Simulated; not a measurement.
# O10Na2V4, PBEsol +U: a self-consistent calculation at fixed positions

Program: an electronic-structure code (development build), plane waves with its own PAW datasets. The cell is strained, with displaced atoms. It was generated, and needn't be a real material.

## Input

Lengths are in Å, energies in eV and positions fractional. Keys for the starting density, mixing and convergence are left out.

```yaml
crystal:
  lattice:
    - [11.35470064, -0.01041257, 0.10140806]
    - [-0.00333164, 3.54938942, -0.01738267]
    - [0.04204854, -0.02252653, 4.69088768]
  atoms:
    - { symbol: O, position: [0.25140934, 0.25019819, 0.98582957] }
    - { symbol: O, position: [0.75418283, 0.747154, 0.0153104] }
    - { symbol: O, position: [0.92557524, 0.2527595, 0.00958771] }
    - { symbol: O, position: [0.57541106, 0.250099, 0.01695446] }
    - { symbol: O, position: [0.42559801, 0.74629023, 0.98904583] }
    - { symbol: O, position: [0.07507628, 0.7484179, 0.98826113] }
    - { symbol: Na, position: [0.74930737, 0.24921059, 0.35929496] }
    - { symbol: Na, position: [0.24904212, 0.75355401, 0.63701294] }
    - { symbol: V, position: [0.09692186, 0.25912435, 0.11420636], spin: 2.0 }
    - { symbol: V, position: [0.40288038, 0.24184598, 0.10588874], spin: 2.0 }
    - { symbol: V, position: [0.59701503, 0.75241271, 0.88603673], spin: 2.0 }
    - { symbol: V, position: [0.90400801, 0.75270207, 0.88936647], spin: 2.0 }
    - { symbol: O, position: [0.11044126, 0.24427248, 0.45987764] }
    - { symbol: O, position: [0.38701701, 0.25387786, 0.45528698] }
    - { symbol: O, position: [0.61050304, 0.75009169, 0.54706447] }
    - { symbol: O, position: [0.88966437, 0.74323542, 0.5386264] }
kpoints:
  mp_grid: { grid: [2, 5, 4], shift: [0.0, 0.0, 0.0] }
magnetization:
  spin_polarized: true
scf:
  occupations: { method: fermi_dirac }
hamiltonian:
  pseudopotentials: { kind: paw }
  xc: pbesol
  hubbard:
    projectors: all-electron-ortho-atomic
    sites: [{ species: V, l: d, u_eff: 1.88 }]
basis:
  ecutwfc: 420
```

## Result

- Free energy: -20105.7315 eV per cell, -1256.6082 eV per atom (its zero depends on the PAW datasets)
- Energy extrapolated to zero smearing: -20105.7007 eV per cell
- Valence electrons: 130
- k-points at the start of the run: 22
- Spin: collinear
- Total spin moment of the cell: about 2.0 μB

Electrons near each atom are the smooth valence density's integral over a sphere (radii in Å: O 0.95, Na 1.40, V 1.40). The spheres may overlap, only waves up to 11 Å⁻¹ are summed, and the values aren't ionic charges. The spin moments are the program's own, from other spheres that don't overlap.

| Atom | Electrons | Spin moment, μB |
|---|---|---|
| O 1 | 5.73 | -0.09 |
| O 2 | 5.72 | -0.08 |
| O 3 | 5.77 | -0.01 |
| O 4 | 5.77 | -0.01 |
| O 5 | 5.78 | -0.01 |
| O 6 | 5.77 | -0.01 |
| Na 7 | 8.33 | 0.00 |
| Na 8 | 8.33 | 0.00 |
| V 9 | 14.05 | 0.45 |
| V 10 | 14.12 | 0.36 |
| V 11 | 14.14 | 0.48 |
| V 12 | 14.10 | 0.30 |
| O 13 | 5.68 | -0.05 |
| O 14 | 5.66 | -0.04 |
| O 15 | 5.73 | -0.05 |
| O 16 | 5.65 | -0.04 |

Long-wave Fourier components of the smooth valence density, as the integral over the cell of the density times exp(-iG·r), in electrons:

| h k l | d, Å | Re | Im |
|---|---|---|---|
| 1 0 0 | 11.353 | 0.24 | -0.13 |
| 2 0 0 | 5.677 | 5.17 | 0.12 |
| 0 0 1 | 4.690 | 33.2 | -0.03 |
| 1 0 1 | 4.362 | -5.26 | -0.22 |
| 1 0 -1 | 4.308 | 4.84 | 0.36 |
| 3 0 0 | 3.784 | 0.14 | 0.19 |
| 2 0 1 | 3.648 | 17.4 | 0.95 |
| 2 0 -1 | 3.584 | 17.1 | 0.42 |
| 0 1 0 | 3.549 | -0.06 | 0.02 |
| 1 -1 0 | 3.389 | 18.7 | -0.32 |
| 1 1 0 | 3.386 | -20.1 | 0.05 |
| 2 -1 0 | 3.012 | -0.12 | 0.00 |
| 2 1 0 | 3.007 | -0.24 | 0.55 |
| 3 0 1 | 2.971 | -34.2 | -0.19 |

This state isn't known to be the ground state.
